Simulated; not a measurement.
# Si8Hf8Pt7, a composed functional: a self-consistent calculation at fixed positions

Program: an electronic-structure code (development build), plane waves with its own PAW datasets. The cell is a crystal's, with a point defect. It was generated, and needn't be a real material.

## Input

Lengths are in Å, energies in eV and positions fractional. Keys for the starting density, mixing and convergence are left out.

```yaml
crystal:
  lattice:
    - [6.519351, 3.875931, 0.024399]
    - [-6.534965, 3.902264, -0.020648]
    - [0.025815, 0.003625, 7.510678]
  atoms:
    - { symbol: Si, position: [0.01713, 0.252453, 0.638845] }
    - { symbol: Si, position: [0.476517, 0.731963, 0.674921] }
    - { symbol: Si, position: [0.746603, 0.009524, 0.13831] }
    - { symbol: Si, position: [0.257755, 0.487986, 0.117204] }
    - { symbol: Si, position: [0.778496, 0.496643, 0.879724] }
    - { symbol: Si, position: [0.233744, 0.996488, 0.885197] }
    - { symbol: Si, position: [0.536833, 0.242699, 0.368524] }
    - { symbol: Si, position: [0.975872, 0.71081, 0.379138] }
    - { symbol: Hf, position: [0.160877, 0.114655, 0.171843] }
    - { symbol: Hf, position: [0.651251, 0.604789, 0.183405] }
    - { symbol: Hf, position: [0.596798, 0.128775, 0.671185] }
    - { symbol: Hf, position: [0.116164, 0.629875, 0.690476] }
    - { symbol: Hf, position: [0.867735, 0.372435, 0.290044] }
    - { symbol: Hf, position: [0.366099, 0.849448, 0.289513] }
    - { symbol: Hf, position: [0.341459, 0.374803, 0.835672] }
    - { symbol: Hf, position: [0.836041, 0.865313, 0.814345] }
    - { symbol: Pt, position: [0.169812, 0.022064, 0.583924] }
    - { symbol: Pt, position: [0.699137, 0.526133, 0.584711] }
    - { symbol: Pt, position: [0.566533, 0.182916, 0.030286] }
    - { symbol: Pt, position: [0.031124, 0.694494, 0.065792] }
    - { symbol: Pt, position: [0.930817, 0.287359, 0.960552] }
    - { symbol: Pt, position: [0.279298, 0.44764, 0.464899] }
    - { symbol: Pt, position: [0.769653, 0.905681, 0.456438] }
kpoints:
  mp_grid: { grid: [3, 3, 3], shift: [0.5, 0.0, 0.5] }
magnetization:
  spin_polarized: false
scf:
  occupations: { method: fermi_dirac }
  lower_state_search: "off"
hamiltonian:
  pseudopotentials: { kind: paw }
  xc:
    exchange: { pbe: { weight: 1.0, kappa: 0.702, mu: 0.2577 } }
    correlation: { pbe: { weight: 1.0, beta: 0.0855 } }
basis:
  ecutwfc: 420
```

## Result

- Free energy: -219162.2139 eV per cell, -9528.7919 eV per atom (its zero depends on the PAW datasets)
- Energy extrapolated to zero smearing: -219162.0878 eV per cell
- Valence electrons: 366
- k-points at the start of the run: 14
- Spin: not polarised

Electrons near each atom are the smooth valence density's integral over a sphere (radii in Å: Si 1.40, Hf 1.40, Pt 1.40). The spheres may overlap, only waves up to 11 Å⁻¹ are summed, and the values aren't ionic charges.

| Atom | Electrons |
|---|---|
| Si 1 | 3.98 |
| Si 2 | 3.77 |
| Si 3 | 3.88 |
| Si 4 | 3.75 |
| Si 5 | 4.35 |
| Si 6 | 4.05 |
| Si 7 | 3.95 |
| Si 8 | 4.09 |
| Hf 9 | 24.05 |
| Hf 10 | 24.08 |
| Hf 11 | 24.05 |
| Hf 12 | 24.17 |
| Hf 13 | 24.48 |
| Hf 14 | 23.95 |
| Hf 15 | 24.19 |
| Hf 16 | 24.09 |
| Pt 17 | 17.18 |
| Pt 18 | 17.31 |
| Pt 19 | 17.41 |
| Pt 20 | 17.47 |
| Pt 21 | 17.47 |
| Pt 22 | 17.19 |
| Pt 23 | 17.10 |

Long-wave Fourier components of the smooth valence density, as its integral over the cell times exp(-iG·r), in electrons:

| h k l | d, Å | Re | Im |
|---|---|---|---|
| 0 0 1 | 7.511 | -1.14 | -0.09 |
| 0 1 0 | 6.694 | -10.0 | -9.41 |
| 1 0 0 | 6.670 | 14.6 | 9.12 |
| 1 -1 0 | 6.527 | 1.91 | -21.9 |
| 0 1 -1 | 5.004 | -8.03 | -22.1 |
| 1 0 1 | 4.998 | 13.6 | 6.01 |
| 0 1 1 | 4.990 | 3.14 | -16.9 |
| 1 0 -1 | 4.976 | 11.5 | 1.11 |
| 1 -1 1 | 4.944 | 7.16 | 0.29 |
| 1 -1 -1 | 4.910 | 14.9 | -21.4 |
| 1 1 0 | 3.889 | -13.1 | 11.8 |
| 1 -2 0 | 3.804 | -3.37 | -14.7 |
| 2 -1 0 | 3.791 | 1.46 | -0.80 |
| 0 0 2 | 3.755 | -40.9 | -28.5 |

This state isn't known to be the ground state.
